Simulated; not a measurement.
# YGa4Te2, a composed functional: a self-consistent calculation at fixed positions

Program: an electronic-structure code (development build), plane waves with its own PAW datasets. The cell is a known structure type with other elements put in, at an estimated volume. It was generated, and needn't be a real material.

## Input

Lengths are in Å, energies in eV and positions fractional. Keys for the starting density, mixing and convergence are left out.

```yaml
crystal:
  lattice:
    - [-3.636901, 3.636901, 2.971508]
    - [3.636901, -3.636901, 2.971508]
    - [3.636901, 3.636901, -2.971508]
  atoms:
    - { symbol: "Y", position: [0.0, 0.0, 0.0] }
    - { symbol: Ga, position: [0.303, 0.303, 0.606] }
    - { symbol: Ga, position: [0.303, 0.697, 0.0] }
    - { symbol: Ga, position: [0.697, 0.697, 0.394] }
    - { symbol: Ga, position: [0.697, 0.303, 0.0] }
    - { symbol: Te, position: [0.75, 0.25, 0.5] }
    - { symbol: Te, position: [0.25, 0.75, 0.5] }
kpoints:
  mp_grid: { grid: [2, 2, 2], shift: [0, 0, 0] }
magnetization:
  spin_polarized: false
scf:
  occupations: { method: fermi_dirac }
hamiltonian:
  pseudopotentials: { kind: paw }
  xc: { exchange: pbe, correlation: pbe, exx: { coeff: 0.405 } }
basis:
  ecutwfc: 420
```

## Result

The hybrid ran on the mesh above. Its free energy and density were then corrected to a 4×4×4 mesh, by adding the change that a PBE run showed between the two meshes.

- Free energy: -32958.0456 eV per cell, -4708.2922 eV per atom (its zero depends on the PAW datasets)
- Valence electrons: 95
- k-points at the start of the run: 4
- Spin: not polarised

Electrons near each atom are the smooth valence density's integral over a sphere (radii in Å: Y 1.40, Ga 1.40, Te 1.40). The spheres may overlap, only waves up to 11 Å⁻¹ are summed, and the values aren't ionic charges.

| Atom | Electrons |
|---|---|
| Y 1 | 8.63 |
| Ga 2 | 11.85 |
| Ga 3 | 11.85 |
| Ga 4 | 11.85 |
| Ga 5 | 11.85 |
| Te 6 | 14.07 |
| Te 7 | 14.07 |

Long-wave Fourier components of the smooth valence density, as its integral over the cell times exp(-iG·r), in electrons:

| h k l | d, Å | Re | Im |
|---|---|---|---|
| 0 0 1 | 5.143 | -13.1 | 0.00 |
| 1 -1 0 | 5.143 | -13.1 | 0.00 |
| 0 1 -1 | 4.602 | -6.70 | 0.00 |
| 0 1 0 | 4.602 | -6.70 | 0.00 |
| 1 0 0 | 4.602 | -6.70 | 0.00 |
| 1 0 -1 | 4.602 | -6.70 | 0.00 |
| 1 -1 1 | 3.637 | -3.66 | 0.00 |
| 1 -1 -1 | 3.637 | -3.66 | 0.00 |
| 1 1 -1 | 2.971 | 22.7 | 0.00 |
| 0 1 1 | 2.853 | 13.8 | 0.00 |
| 0 1 -2 | 2.853 | 13.8 | 0.00 |
| 1 0 1 | 2.853 | 13.8 | 0.00 |
| 1 0 -2 | 2.853 | 13.8 | 0.00 |
| 1 -2 0 | 2.853 | 13.8 | 0.00 |

This state isn't known to be the ground state.
